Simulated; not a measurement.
# Cd4Sb3Cs, r2SCAN: a self-consistent calculation at fixed positions

Program: an electronic-structure code (development build), plane waves with its own PAW datasets. The cell is a known structure type with other elements put in, at an estimated volume. It was generated, and needn't be a real material.

## Input

Lengths are in Å, energies in eV and positions fractional. Keys for the starting density, mixing and convergence are left out.

```yaml
crystal:
  lattice:
    - [2.36176, 4.090682, 0.0]
    - [-2.36176, 4.090682, 0.0]
    - [0.0, -2.727121, 12.644927]
  atoms:
    - { symbol: Cd, position: [0.08918, 0.08918, 0.26754] }
    - { symbol: Cd, position: [0.91082, 0.91082, 0.73246] }
    - { symbol: Cd, position: [0.30141, 0.30141, 0.90423] }
    - { symbol: Cd, position: [0.69859, 0.69859, 0.09577] }
    - { symbol: Sb, position: [0.22775, 0.22775, 0.68325] }
    - { symbol: Sb, position: [0.77225, 0.77225, 0.31675] }
    - { symbol: Sb, position: [0.0, 0.0, 0.0] }
    - { symbol: Cs, position: [0.5, 0.5, 0.5] }
kpoints:
  mp_grid: { grid: [5, 5, 2], shift: [0.0, 0.0, 0.5] }
magnetization:
  spin_polarized: false
scf:
  occupations: { method: fermi_dirac }
  lower_state_search: "off"
hamiltonian:
  pseudopotentials: { kind: paw }
  xc: r2scan
basis:
  ecutwfc: 500
```

## Result

- Free energy: -58257.8558 eV per cell, -7282.2320 eV per atom (its zero depends on the PAW datasets)
- Energy extrapolated to zero smearing: -58257.8430 eV per cell
- Valence electrons: 134
- k-points at the start of the run: 15
- Spin: not polarised

Electrons near each atom are the smooth valence density's integral over a sphere (radii in Å: Cd 1.40, Sb 1.40, Cs 1.40). The spheres may overlap, only waves up to 11 Å⁻¹ are summed, and the values aren't ionic charges.

| Atom | Electrons |
|---|---|
| Cd 1 | 18.74 |
| Cd 2 | 18.74 |
| Cd 3 | 18.67 |
| Cd 4 | 18.67 |
| Sb 5 | 13.26 |
| Sb 6 | 13.26 |
| Sb 7 | 13.18 |
| Cs 8 | 6.73 |

Long-wave Fourier components of the smooth valence density, as its integral over the cell times exp(-iG·r), in electrons:

| h k l | d, Å | Re | Im |
|---|---|---|---|
| 0 0 1 | 12.645 | 22.1 | 0.00 |
| 0 0 2 | 6.322 | -20.0 | 0.00 |
| 0 0 3 | 4.215 | 30.7 | 0.00 |
| 0 1 0 | 4.067 | 26.1 | 0.00 |
| 1 0 0 | 4.067 | 26.1 | 0.00 |
| 1 1 -1 | 4.067 | 26.1 | 0.00 |
| 0 1 -1 | 3.999 | -16.8 | 0.00 |
| 1 0 -1 | 3.999 | -16.8 | 0.00 |
| 1 1 0 | 3.999 | -16.8 | 0.00 |
| 0 1 1 | 3.756 | 22.1 | 0.00 |
| 1 0 1 | 3.756 | 22.1 | 0.00 |
| 1 1 -2 | 3.756 | 22.1 | 0.00 |
| 0 1 -2 | 3.601 | -38.7 | 0.00 |
| 1 0 -2 | 3.601 | -38.7 | 0.00 |

This state isn't known to be the ground state.
